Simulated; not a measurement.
# SnHgKSe4, PBE: a self-consistent calculation at fixed positions

Program: an electronic-structure code (development build), plane waves with its own PAW datasets. The cell is a crystal's, with a point defect. It was generated, and needn't be a real material.

## Input

Lengths are in Å, energies in eV and positions fractional. Keys for the starting density, mixing and convergence are left out.

```yaml
crystal:
  lattice:
    - [-3.801905, 3.869801, 3.459901]
    - [3.795186, -3.803555, 3.375195]
    - [4.140834, 4.142485, -3.382995]
  atoms:
    - { symbol: Sn, position: [0.499915, 0.538707, 0.988871] }
    - { symbol: Hg, position: [0.985279, 0.052191, 0.043588] }
    - { symbol: K, position: [0.012569, 0.542912, 0.534622] }
    - { symbol: Se, position: [0.622067, 0.607356, 0.659343] }
    - { symbol: Se, position: [0.37807, 0.061797, 0.980072] }
    - { symbol: Se, position: [0.905143, 0.915968, 0.364876] }
    - { symbol: Se, position: [0.09501, 0.472951, 0.993422] }
kpoints:
  mp_grid: { grid: [4, 4, 3], shift: [0.5, 0.0, 0.0] }
magnetization:
  spin_polarized: false
scf:
  occupations: { method: fermi_dirac }
  lower_state_search: "off"
hamiltonian:
  pseudopotentials: { kind: paw }
  xc: pbe
basis:
  ecutwfc: 420
```

## Result

- Free energy: -43253.8885 eV per cell, -6179.1269 eV per atom (its zero depends on the PAW datasets)
- Energy extrapolated to zero smearing: -43253.7919 eV per cell
- Valence electrons: 107
- k-points at the start of the run: 24
- Spin: not polarised

Electrons near each atom are the smooth valence density's integral over a sphere (radii in Å: Sn 1.40, Hg 1.40, K 1.40, Se 1.40). The spheres may overlap, only waves up to 11 Å⁻¹ are summed, and the values aren't ionic charges.

| Atom | Electrons |
|---|---|
| Sn 1 | 12.24 |
| Hg 2 | 18.63 |
| K 3 | 7.89 |
| Se 4 | 14.90 |
| Se 5 | 14.88 |
| Se 6 | 14.92 |
| Se 7 | 15.01 |

Long-wave Fourier components of the smooth valence density, as its integral over the cell times exp(-iG·r), in electrons:

| h k l | d, Å | Re | Im |
|---|---|---|---|
| 0 0 1 | 5.878 | 32.4 | 1.41 |
| 1 -1 0 | 5.398 | 31.6 | 4.85 |
| 1 0 0 | 5.244 | 15.5 | 0.97 |
| 1 0 -1 | 5.181 | -2.34 | -4.08 |
| 0 1 0 | 5.165 | -1.39 | 7.23 |
| 0 1 -1 | 5.144 | 11.4 | 2.41 |
| 1 -1 1 | 3.995 | 3.97 | 2.52 |
| 1 -1 -1 | 3.957 | -4.97 | 11.0 |
| 1 1 -1 | 3.417 | -16.2 | 1.27 |
| 1 0 1 | 3.273 | -1.87 | -39.0 |
| 0 1 1 | 3.243 | 3.67 | -36.5 |
| 0 1 -2 | 3.228 | -0.88 | -24.2 |
| 1 0 -2 | 3.227 | 7.43 | -22.8 |
| 2 -1 0 | 3.103 | -6.67 | 40.3 |

This state isn't known to be the ground state.
